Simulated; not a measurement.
# La2F6, revPBE with spin-orbit coupling: a self-consistent calculation at fixed positions

Program: an electronic-structure code (development build), plane waves with its own PAW datasets. The cell is strained, with displaced atoms. It was generated, and needn't be a real material.

## Input

Lengths are in Å, energies in eV and positions fractional. Keys for the starting density, mixing and convergence are left out.

```yaml
crystal:
  lattice:
    - [2.068143, 3.483135, -0.059276]
    - [-2.173882, 3.544184, -0.024022]
    - [-0.062502, -0.085262, 7.338551]
  atoms:
    - { symbol: La, position: [0.341582, 0.31632, 0.256693] }
    - { symbol: La, position: [0.675464, 0.685589, 0.746946] }
    - { symbol: F, position: [0.998413, 0.017854, 0.245144] }
    - { symbol: F, position: [0.950339, 0.030282, 0.757418] }
    - { symbol: F, position: [0.340886, 0.320077, 0.583346] }
    - { symbol: F, position: [0.686978, 0.668325, 0.052798] }
    - { symbol: F, position: [0.35324, 0.319224, 0.934269] }
    - { symbol: F, position: [0.648951, 0.650634, 0.438263] }
kpoints:
  mp_grid: { grid: [5, 5, 3], shift: [0.5, 0.0, 0.5] }
magnetization:
  noncollinear: true
  spin_orbit: true
scf:
  occupations: { method: fermi_dirac, width: 0.0105 }
hamiltonian:
  pseudopotentials: { kind: paw_fr }
  xc: revpbe
basis:
  ecutwfc: 420
```

## Result

- Free energy: -17398.8550 eV per cell, -2174.8569 eV per atom (its zero depends on the PAW datasets)
- Energy extrapolated to zero smearing: -17398.8550 eV per cell
- Valence electrons: 64
- k-points at the start of the run: 38
- Spin: spinor wavefunctions, with every site's spin moment under 0.01 μB

Electrons near each atom are the smooth valence density's integral over a sphere (radii in Å: La 1.40, F 0.96). The spheres may overlap, only waves up to 11 Å⁻¹ are summed, and the values aren't ionic charges.

| Atom | Electrons |
|---|---|
| La 1 | 8.13 |
| La 2 | 8.25 |
| F 3 | 6.77 |
| F 4 | 6.78 |
| F 5 | 6.74 |
| F 6 | 6.74 |
| F 7 | 6.73 |
| F 8 | 6.75 |

Long-wave Fourier components of the smooth valence density, as its integral over the cell times exp(-iG·r), in electrons:

| h k l | d, Å | Re | Im |
|---|---|---|---|
| 0 0 1 | 7.336 | 0.51 | 1.42 |
| 0 1 0 | 3.679 | -4.03 | -2.58 |
| 0 0 2 | 3.668 | -6.44 | 0.15 |
| 1 0 0 | 3.583 | -6.27 | 2.73 |
| 1 1 0 | 3.512 | -5.69 | 0.40 |
| 0 1 1 | 3.292 | 0.94 | 0.16 |
| 0 1 -1 | 3.285 | 0.85 | 0.20 |
| 1 0 -1 | 3.254 | 3.06 | 1.70 |
| 1 1 -1 | 3.197 | 1.16 | 2.38 |
| 1 0 1 | 3.186 | -0.59 | 0.08 |
| 1 1 1 | 3.139 | -3.12 | -0.09 |
| 0 1 2 | 2.601 | -14.5 | 2.33 |
| 1 0 -2 | 2.598 | -13.4 | 0.65 |
| 0 1 -2 | 2.594 | -13.8 | 2.62 |

This state isn't known to be the ground state.
